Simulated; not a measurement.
# Dy2P2O8, r2SCAN: a self-consistent calculation at fixed positions

Program: an electronic-structure code (development build), plane waves with its own PAW datasets. The cell is strained, with displaced atoms. It was generated, and needn't be a real material.

## Input

Lengths are in Å, energies in eV and positions fractional. Keys for the starting density, mixing and convergence are left out.

```yaml
crystal:
  lattice:
    - [-3.524819, 3.599289, 3.141042]
    - [3.495917, -3.59679, 3.105133]
    - [3.520565, 3.592536, -3.138184]
  atoms:
    - { symbol: Dy, position: [0.869679, 0.118397, 0.750428] }
    - { symbol: Dy, position: [0.128249, 0.882845, 0.26133] }
    - { symbol: P, position: [0.635698, 0.381003, 0.24555] }
    - { symbol: P, position: [0.380279, 0.618256, 0.746155] }
    - { symbol: O, position: [0.301819, 0.224766, 0.075734] }
    - { symbol: O, position: [0.228957, 0.658928, 0.947624] }
    - { symbol: O, position: [0.654682, 0.223418, 0.417449] }
    - { symbol: O, position: [0.21873, 0.298635, 0.582659] }
    - { symbol: O, position: [0.71558, 0.783749, 0.931014] }
    - { symbol: O, position: [0.780063, 0.698594, 0.419965] }
    - { symbol: O, position: [0.370209, 0.772233, 0.568028] }
    - { symbol: O, position: [0.780787, 0.369644, 0.089031] }
kpoints:
  mp_grid: { grid: [4, 4, 4], shift: [0.5, 0.0, 0.5] }
magnetization:
  spin_polarized: false
scf:
  occupations: { method: fermi_dirac }
  lower_state_search: standard
hamiltonian:
  pseudopotentials: { kind: paw }
  xc: r2scan
basis:
  ecutwfc: 500
```

## Result

- Free energy: -27309.4032 eV per cell, -2275.7836 eV per atom (its zero depends on the PAW datasets)
- Energy extrapolated to zero smearing: -27309.1387 eV per cell
- Valence electrons: 98
- k-points at the start of the run: 32
- Spin: not polarised

Electrons near each atom are the smooth valence density's integral over a sphere (radii in Å: Dy 1.40, P 1.39, O 0.95). The spheres may overlap, only waves up to 11 Å⁻¹ are summed, and the values aren't ionic charges.

| Atom | Electrons |
|---|---|
| Dy 1 | 17.60 |
| Dy 2 | 17.63 |
| P 3 | 10.04 |
| P 4 | 8.66 |
| O 5 | 5.85 |
| O 6 | 5.77 |
| O 7 | 5.87 |
| O 8 | 5.98 |
| O 9 | 5.84 |
| O 10 | 5.97 |
| O 11 | 5.87 |
| O 12 | 6.06 |

Long-wave Fourier components of the smooth valence density, as its integral over the cell times exp(-iG·r), in electrons:

| h k l | d, Å | Re | Im |
|---|---|---|---|
| 1 -1 0 | 5.025 | 1.08 | -0.06 |
| 0 0 1 | 5.019 | -0.66 | -1.74 |
| 1 0 0 | 4.718 | 11.8 | 1.03 |
| 0 1 -1 | 4.714 | -12.7 | -1.07 |
| 1 0 -1 | 4.687 | 12.1 | 0.47 |
| 0 1 0 | 4.644 | 12.6 | 0.45 |
| 1 -1 1 | 3.596 | -40.4 | 0.98 |
| 1 -1 -1 | 3.508 | 40.1 | -1.44 |
| 1 1 -1 | 3.123 | 1.11 | 1.65 |
| 2 -1 0 | 2.855 | -4.63 | -1.40 |
| 0 1 -2 | 2.851 | -5.55 | -0.31 |
| 1 -2 1 | 2.843 | -5.97 | 0.67 |
| 1 0 1 | 2.843 | -6.33 | -0.04 |
| 2 -1 -1 | 2.826 | 5.53 | 3.44 |

This state isn't known to be the ground state.
